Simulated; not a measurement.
# Ba5Cd2As4O2, PBE: a self-consistent calculation at fixed positions

Program: an electronic-structure code (development build), plane waves with its own PAW datasets. The cell is a known structure type with other elements put in, at an estimated volume. It was generated, and needn't be a real material.

## Input

Lengths are in Å, energies in eV and positions fractional. Keys for the starting density, mixing and convergence are left out.

```yaml
crystal:
  lattice:
    - [0.0, 4.758242, 0.0]
    - [8.32661, -2.379121, 0.0]
    - [-0.333258, 2.379121, -8.705501]
  atoms:
    - { symbol: Ba, position: [0.02659, 0.3501, 0.29692] }
    - { symbol: Ba, position: [0.97341, 0.6499, 0.70308] }
    - { symbol: Ba, position: [0.2997, 0.94944, 0.35004] }
    - { symbol: Ba, position: [0.7003, 0.05056, 0.64996] }
    - { symbol: Ba, position: [0.0, 0.0, 0.0] }
    - { symbol: Cd, position: [0.26114, 0.39981, 0.87753] }
    - { symbol: Cd, position: [0.73886, 0.60019, 0.12247] }
    - { symbol: As, position: [0.36548, 0.72058, 0.98962] }
    - { symbol: As, position: [0.63452, 0.27942, 0.01038] }
    - { symbol: As, position: [0.39272, 0.35212, 0.56668] }
    - { symbol: As, position: [0.60728, 0.64788, 0.43332] }
    - { symbol: O, position: [0.1297, 0.9462, 0.6868] }
    - { symbol: O, position: [0.8703, 0.0538, 0.3132] }
kpoints:
  mp_grid: { grid: [4, 2, 2], shift: [0.5, 0.0, 0.0] }
magnetization:
  spin_polarized: false
scf:
  occupations: { method: fermi_dirac, width: 0.0511 }
  lower_state_search: "off"
hamiltonian:
  pseudopotentials: { kind: paw }
  xc: pbe
basis:
  ecutwfc: 420
```

## Result

- Free energy: -66829.0144 eV per cell, -5140.6934 eV per atom (its zero depends on the PAW datasets)
- Energy extrapolated to zero smearing: -66829.0144 eV per cell
- Valence electrons: 162
- k-points at the start of the run: 8
- Spin: not polarised

Electrons near each atom are the smooth valence density's integral over a sphere (radii in Å: Ba 1.40, Cd 1.40, As 1.40, O 0.95). The spheres may overlap, only waves up to 11 Å⁻¹ are summed, and the values aren't ionic charges.

| Atom | Electrons |
|---|---|
| Ba 1 | 7.42 |
| Ba 2 | 7.42 |
| Ba 3 | 7.42 |
| Ba 4 | 7.42 |
| Ba 5 | 7.41 |
| Cd 6 | 18.74 |
| Cd 7 | 18.74 |
| As 8 | 14.02 |
| As 9 | 14.02 |
| As 10 | 13.96 |
| As 11 | 13.96 |
| O 12 | 5.61 |
| O 13 | 5.61 |

Long-wave Fourier components of the smooth valence density, as its integral over the cell times exp(-iG·r), in electrons:

| h k l | d, Å | Re | Im |
|---|---|---|---|
| 0 0 1 | 8.706 | 18.5 | 0.00 |
| 0 1 0 | 8.320 | -27.0 | 0.00 |
| 0 1 -1 | 6.133 | -24.0 | 0.00 |
| 0 1 1 | 5.903 | -2.91 | 0.00 |
| 1 0 0 | 4.436 | -16.7 | 0.00 |
| 1 -1 1 | 4.436 | -16.7 | 0.00 |
| 1 0 1 | 4.413 | 27.8 | 0.00 |
| 1 -1 0 | 4.413 | 27.8 | 0.00 |
| 0 0 2 | 4.353 | 26.9 | 0.00 |
| 0 2 0 | 4.160 | -0.44 | 0.00 |
| 0 1 -2 | 3.919 | -19.6 | 0.00 |
| 0 2 -1 | 3.811 | 10.5 | 0.00 |
| 0 1 2 | 3.798 | -8.99 | 0.00 |
| 0 2 1 | 3.699 | -31.9 | 0.00 |

This state isn't known to be the ground state.
